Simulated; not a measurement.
# Sn2ZnSr6, r2SCAN: a self-consistent calculation at fixed positions

Program: an electronic-structure code (development build), plane waves with its own PAW datasets. The cell is a slab in vacuum. It was generated, and needn't be a real material.

## Input

Lengths are in Å, energies in eV and positions fractional. Keys for the starting density, mixing and convergence are left out.

```yaml
crystal:
  lattice:
    - [6.26033, 0.0, 0.0]
    - [0.618695, -10.237732, 0.0]
    - [0.0, 0.0, 21.24245419]
  atoms:
    - { symbol: Sn, position: [0.924686, 0.781805, 0.49416109] }
    - { symbol: Sn, position: [0.457399, 0.312546, 0.59985791] }
    - { symbol: Zn, position: [0.926003, 0.002762, 0.41532429] }
    - { symbol: Sr, position: [0.406617, 0.742166, 0.40014209] }
    - { symbol: Sr, position: [0.411836, 0.294601, 0.4354133] }
    - { symbol: Sr, position: [0.946022, 0.116615, 0.56787051] }
    - { symbol: Sr, position: [0.438236, 0.959161, 0.52647763] }
    - { symbol: Sr, position: [0.949236, 0.440932, 0.50139935] }
    - { symbol: Sr, position: [0.433745, 0.636073, 0.58332893] }
kpoints:
  mp_grid: { grid: [3, 2, 1], shift: [0.5, 0.5, 0.0] }
magnetization:
  spin_polarized: false
scf:
  occupations: { method: fermi_dirac }
  lower_state_search: "off"
hamiltonian:
  pseudopotentials: { kind: paw }
  xc: r2scan
efield:
  axis: 3
  dipole_correction: true
  amplitude: -0.031
basis:
  ecutwfc: 500
```

## Result

- Free energy: -36731.3720 eV per cell, -4081.2636 eV per atom (its zero depends on the PAW datasets)
- Energy extrapolated to zero smearing: -36731.2320 eV per cell
- Valence electrons: 100
- k-points at the start of the run: 3
- Spin: not polarised

Electrons near each atom are the smooth valence density's integral over a sphere (radii in Å: Sn 1.40, Zn 1.40, Sr 1.40). The spheres may overlap, only waves up to 11 Å⁻¹ are summed, and the values aren't ionic charges.

| Atom | Electrons |
|---|---|
| Sn 1 | 12.18 |
| Sn 2 | 12.14 |
| Zn 3 | 10.90 |
| Sr 4 | 7.93 |
| Sr 5 | 7.95 |
| Sr 6 | 7.96 |
| Sr 7 | 8.02 |
| Sr 8 | 7.97 |
| Sr 9 | 7.96 |

Long-wave Fourier components of the smooth valence density, as its integral over the cell times exp(-iG·r), in electrons:

| h k l | d, Å | Re | Im |
|---|---|---|---|
| 0 0 1 | 21.242 | -89.0 | 2.65 |
| 0 0 2 | 10.621 | 60.9 | -4.15 |
| 0 1 0 | 10.238 | 7.28 | 0.40 |
| 0 1 1 | 9.223 | 1.20 | -8.08 |
| 0 1 -1 | 9.223 | -15.2 | 5.05 |
| 0 1 2 | 7.371 | -6.25 | 14.6 |
| 0 1 -2 | 7.371 | 18.1 | -5.82 |
| 0 0 3 | 7.081 | -27.1 | 4.06 |
| 1 0 0 | 6.249 | -3.97 | -2.30 |
| 1 0 1 | 5.995 | 2.31 | -6.68 |
| 1 0 -1 | 5.995 | -0.64 | 8.56 |
| 0 1 3 | 5.824 | 6.45 | -17.3 |
| 0 1 -3 | 5.824 | -14.2 | 1.50 |
| 1 1 0 | 5.483 | 12.1 | 13.9 |

This state isn't known to be the ground state.
